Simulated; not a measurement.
# Te, PBE: a self-consistent calculation at fixed positions

Program: an electronic-structure code (development build), plane waves with its own PAW datasets. The cell is a known structure type with other elements put in, then strained and with its atoms displaced. It was generated, and needn't be a real material.

## Input

Lengths are in Å, energies in eV and positions fractional. Keys for the starting density, mixing and convergence are left out.

```yaml
crystal:
  lattice:
    - [-0.001609, 3.06732, 3.101641]
    - [3.02192, 0.054815, 3.045217]
    - [3.080642, 3.069618, -0.003906]
  atoms:
    - { symbol: Te, position: [0.083865, 0.032427, 0.981131] }
kpoints:
  mp_grid: { grid: [5, 5, 5], shift: [0.5, 0.5, 0.5] }
magnetization:
  spin_polarized: false
scf:
  occupations: { method: fermi_dirac }
  lower_state_search: "off"
hamiltonian:
  pseudopotentials: { kind: paw }
  xc: pbe
basis:
  ecutwfc: 420
```

## Result

- Free energy: -6978.4150 eV per cell, -6978.4150 eV per atom (its zero depends on the PAW datasets)
- Energy extrapolated to zero smearing: -6978.3662 eV per cell
- Valence electrons: 16
- k-points at the start of the run: 63
- Spin: not polarised

Electrons near each atom are the smooth valence density's integral over a sphere (radii in Å: Te 1.40). The spheres may overlap, only waves up to 11 Å⁻¹ are summed, and the values aren't ionic charges.

| Atom | Electrons |
|---|---|
| Te 1 | 13.72 |

Long-wave Fourier components of the smooth valence density, as its integral over the cell times exp(-iG·r), in electrons:

| h k l | d, Å | Re | Im |
|---|---|---|---|
| 0 0 1 | 3.554 | 10.5 | 1.25 |
| 1 0 0 | 3.550 | 9.12 | -5.31 |
| 1 1 1 | 3.548 | 8.65 | -6.07 |
| 0 1 0 | 3.463 | 10.2 | -2.10 |
| 1 1 0 | 3.075 | 7.05 | -6.32 |
| 0 1 1 | 3.051 | 9.37 | -0.80 |
| 1 0 1 | 3.040 | 8.61 | -3.72 |
| 1 0 -1 | 2.188 | 5.38 | -4.05 |
| 2 1 1 | 2.181 | 2.81 | -6.11 |
| 1 1 2 | 2.174 | 5.90 | -3.18 |
| 1 2 1 | 2.144 | 4.52 | -4.81 |
| 0 1 -1 | 2.143 | 6.25 | -2.09 |
| 1 -1 0 | 2.134 | 6.21 | -2.08 |
| 2 1 0 | 1.867 | 1.69 | -5.22 |

This state isn't known to be the ground state.
